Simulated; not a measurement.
# SnSe4Ag2Hg, a composed functional: a self-consistent calculation at fixed positions

Program: an electronic-structure code (development build), plane waves with its own PAW datasets. The cell is a known structure type with other elements put in, then strained and with its atoms displaced. It was generated, and needn't be a real material.

## Input

Lengths are in Å, energies in eV and positions fractional. Keys for the starting density, mixing and convergence are left out.

```yaml
crystal:
  lattice:
    - [-0.104848, 5.833513, 0.051769]
    - [5.762236, -0.104848, 0.012483]
    - [2.816467, 2.813628, -5.676192]
  atoms:
    - { symbol: Sn, position: [0.554131, 0.451975, 0.033459] }
    - { symbol: Se, position: [0.382512, 0.370297, 0.753874] }
    - { symbol: Se, position: [0.631013, 0.134085, 0.258818] }
    - { symbol: Se, position: [0.871363, 0.840391, 0.7453] }
    - { symbol: Se, position: [0.069797, 0.589422, 0.342404] }
    - { symbol: Ag, position: [0.803838, 0.24141, 0.490482] }
    - { symbol: Ag, position: [0.254871, 0.754914, 0.472268] }
    - { symbol: Hg, position: [0.969776, 0.019874, 0.99804] }
kpoints:
  mp_grid: { grid: [4, 4, 3], shift: [0.5, 0.0, 0.0] }
magnetization:
  spin_polarized: false
scf:
  occupations: { method: fermi_dirac }
  lower_state_search: "off"
hamiltonian:
  pseudopotentials: { kind: paw }
  xc: { exchange: r2scan, correlation: pbesol }
basis:
  ecutwfc: 500
```

## Result

- Free energy: -57046.9114 eV per cell, -7130.8639 eV per atom (its zero depends on the PAW datasets)
- Energy extrapolated to zero smearing: -57046.9092 eV per cell
- Valence electrons: 136
- k-points at the start of the run: 24
- Spin: not polarised

Electrons near each atom are the smooth valence density's integral over a sphere (radii in Å: Sn 1.40, Se 1.40, Ag 1.40, Hg 1.40). The spheres may overlap, only waves up to 11 Å⁻¹ are summed, and the values aren't ionic charges.

| Atom | Electrons |
|---|---|
| Sn 1 | 12.64 |
| Se 2 | 15.12 |
| Se 3 | 15.79 |
| Se 4 | 15.36 |
| Se 5 | 15.95 |
| Ag 6 | 18.60 |
| Ag 7 | 18.62 |
| Hg 8 | 18.70 |

Long-wave Fourier components of the smooth valence density, as its integral over the cell times exp(-iG·r), in electrons:

| h k l | d, Å | Re | Im |
|---|---|---|---|
| 0 0 1 | 5.708 | -13.2 | -3.75 |
| 1 0 0 | 5.230 | 13.4 | 10.8 |
| 1 0 1 | 5.155 | -2.34 | 9.89 |
| 0 1 0 | 5.152 | 2.69 | -6.69 |
| 0 1 1 | 5.132 | 5.82 | -8.28 |
| 1 -1 0 | 4.173 | -6.74 | -0.80 |
| 1 1 1 | 4.025 | -4.46 | -4.50 |
| 1 -1 -1 | 3.384 | 52.1 | -51.8 |
| 1 -1 1 | 3.354 | 53.5 | 41.0 |
| 1 1 0 | 3.314 | 40.9 | 40.1 |
| 1 1 2 | 3.265 | 40.9 | -44.3 |
| 1 0 -1 | 3.213 | -7.31 | 7.42 |
| 0 1 -1 | 3.182 | 12.3 | -7.77 |
| 0 1 2 | 3.168 | -2.92 | -4.76 |

This state isn't known to be the ground state.
